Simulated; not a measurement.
# Ga4Fe8Ti4, r2SCAN: a self-consistent calculation at fixed positions

Program: an electronic-structure code (development build), plane waves with its own PAW datasets. The cell is a crystal's, with a point defect. It was generated, and needn't be a real material.

## Input

Lengths are in Å, energies in eV and positions fractional. Keys for the starting density, mixing and convergence are left out.

```yaml
crystal:
  lattice:
    - [-5.917081, -0.085518, -0.033049]
    - [0.033049, -0.013075, 6.104718]
    - [3.060584, 6.027928, 3.055809]
  atoms:
    - { symbol: Ga, position: [0.969198, 0.02393, 0.984703] }
    - { symbol: Ga, position: [0.516757, 0.48111, 0.00412] }
    - { symbol: Fe, position: [0.718637, 0.722818, 0.501687] }
    - { symbol: Ga, position: [0.217065, 0.259454, 0.487367] }
    - { symbol: Ti, position: [0.699725, 0.278998, 0.497544] }
    - { symbol: Ti, position: [0.281314, 0.721808, 0.49222] }
    - { symbol: Ti, position: [0.009661, 0.451529, 0.006204] }
    - { symbol: Ti, position: [0.491185, 0.98804, 0.991349] }
    - { symbol: Fe, position: [0.887354, 0.150761, 0.255352] }
    - { symbol: Fe, position: [0.357215, 0.686647, 0.19886] }
    - { symbol: Fe, position: [0.57828, 0.90202, 0.709348] }
    - { symbol: Fe, position: [0.129497, 0.374501, 0.734147] }
    - { symbol: Fe, position: [0.595642, 0.361193, 0.766397] }
    - { symbol: Fe, position: [0.156096, 0.891874, 0.741296] }
    - { symbol: Fe, position: [0.921878, 0.610216, 0.266122] }
    - { symbol: Ga, position: [0.371482, 0.116275, 0.275716] }
kpoints:
  mp_grid: { grid: [4, 4, 3], shift: [0.5, 0.0, 0.5] }
magnetization:
  spin_polarized: false
scf:
  occupations: { method: methfessel_paxton, width: 0.0433 }
  lower_state_search: "off"
hamiltonian:
  pseudopotentials: { kind: paw }
  xc: r2scan
basis:
  ecutwfc: 500
```

## Result

- Free energy: -61060.4319 eV per cell, -3816.2770 eV per atom (its zero depends on the PAW datasets)
- Energy extrapolated to zero smearing: -61060.4314 eV per cell
- Valence electrons: 228
- k-points at the start of the run: 24
- Spin: not polarised

Electrons near each atom are the smooth valence density's integral over a sphere (radii in Å: Ga 1.40, Fe 1.40, Ti 1.40). The spheres may overlap, only waves up to 11 Å⁻¹ are summed, and the values aren't ionic charges.

| Atom | Electrons |
|---|---|
| Ga 1 | 12.35 |
| Ga 2 | 12.36 |
| Fe 3 | 15.69 |
| Ga 4 | 12.77 |
| Ti 5 | 11.03 |
| Ti 6 | 11.31 |
| Ti 7 | 11.08 |
| Ti 8 | 11.26 |
| Fe 9 | 15.91 |
| Fe 10 | 16.00 |
| Fe 11 | 15.92 |
| Fe 12 | 15.86 |
| Fe 13 | 16.12 |
| Fe 14 | 15.71 |
| Fe 15 | 15.86 |
| Ga 16 | 12.57 |

Long-wave Fourier components of the smooth valence density, as the integral over the cell of the density times exp(-iG·r), in electrons:

| h k l | d, Å | Re | Im |
|---|---|---|---|
| 0 0 1 | 5.990 | -6.66 | 2.84 |
| 0 1 0 | 5.449 | -2.52 | -3.37 |
| 0 1 1 | 5.429 | 7.04 | -0.72 |
| 1 0 -1 | 5.365 | -0.68 | 10.3 |
| 1 0 0 | 5.244 | -5.56 | -6.02 |
| 1 -1 -1 | 4.272 | -7.63 | -4.02 |
| 1 1 0 | 4.225 | -0.26 | -14.9 |
| 1 -1 -2 | 3.507 | 5.98 | 1.45 |
| 1 1 -1 | 3.491 | 22.9 | 3.76 |
| 1 -1 0 | 3.449 | -6.85 | 7.00 |
| 1 1 1 | 3.414 | 16.9 | 0.81 |
| 1 0 -2 | 3.355 | -3.18 | 5.00 |
| 0 1 -1 | 3.349 | -4.14 | -9.40 |
| 0 1 2 | 3.335 | 5.28 | 2.81 |

This state isn't known to be the ground state. Spin polarisation was switched off, and a magnetic state may lie much lower.
